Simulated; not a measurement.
# CoO3Y, r2SCAN +U: a self-consistent calculation at fixed positions

Program: an electronic-structure code (development build), plane waves with its own PAW datasets. The cell is a known structure type with other elements put in, at an estimated volume. It was generated, and needn't be a real material.

## Input

Lengths are in Å, energies in eV and positions fractional. Keys for the starting density, mixing and convergence are left out.

```yaml
crystal:
  lattice:
    - [3.84249765, 0.0, 0.0]
    - [0.0, 3.84249765, 0.0]
    - [0.0, 0.0, 3.84249765]
  atoms:
    - { symbol: Co, position: [0.0, 0.0, 0.0], spin: 4.0 }
    - { symbol: O, position: [0.5, 0.0, 0.0] }
    - { symbol: O, position: [0.0, 0.5, 0.0] }
    - { symbol: O, position: [0.0, 0.0, 0.5] }
    - { symbol: "Y", position: [0.5, 0.5, 0.5] }
kpoints:
  mp_grid: { grid: [5, 5, 5], shift: [0.0, 0.0, 0.0] }
magnetization:
  spin_polarized: true
scf:
  occupations: { method: fermi_dirac, width: 0.0586 }
hamiltonian:
  pseudopotentials: { kind: paw }
  xc: r2scan
  hubbard:
    projectors: all-electron-ortho-atomic
    sites: [{ species: Co, l: d, u_eff: 2.1 }]
basis:
  ecutwfc: 500
```

## Result

- Free energy: -10699.8082 eV per cell, -2139.9616 eV per atom (its zero depends on the PAW datasets)
- Energy extrapolated to zero smearing: -10699.8082 eV per cell
- Valence electrons: 46
- k-points at the start of the run: 63 (the crystal's symmetry wasn't imposed)
- Spin: collinear, with every site's spin moment under 0.01 μB

Electrons near each atom are the smooth valence density's integral over a sphere (radii in Å: Co 1.39, O 0.95, Y 1.40). The spheres may overlap, only waves up to 11 Å⁻¹ are summed, and the values aren't ionic charges.

| Atom | Electrons |
|---|---|
| Co 1 | 17.70 |
| O 2 | 5.73 |
| O 3 | 5.73 |
| O 4 | 5.73 |
| Y 5 | 8.45 |

Eigenvalues of the Hubbard occupation matrices (spin up; spin down):

- Co 1 3d: 0.30 0.30 0.99 0.99 0.99; 0.30 0.30 0.99 0.99 0.99

Long-wave Fourier components of the smooth valence density, as its integral over the cell times exp(-iG·r), in electrons:

| h k l | d, Å | Re | Im |
|---|---|---|---|
| 0 0 1 | 3.842 | 12.3 | 0.00 |
| 0 1 0 | 3.842 | 12.3 | 0.00 |
| 1 0 0 | 3.842 | 12.3 | 0.00 |
| 0 1 1 | 2.717 | 12.1 | 0.00 |
| 0 1 -1 | 2.717 | 12.1 | 0.00 |
| 1 0 1 | 2.717 | 12.1 | 0.00 |
| 1 0 -1 | 2.717 | 12.1 | 0.00 |
| 1 1 0 | 2.717 | 12.1 | 0.00 |
| 1 -1 0 | 2.717 | 12.1 | 0.00 |
| 1 1 1 | 2.219 | -3.49 | 0.00 |
| 1 1 -1 | 2.219 | -3.49 | 0.00 |
| 1 -1 1 | 2.219 | -3.49 | 0.00 |
| 1 -1 -1 | 2.219 | -3.49 | 0.00 |
| 0 0 2 | 1.921 | 20.3 | 0.00 |

This state isn't known to be the ground state.
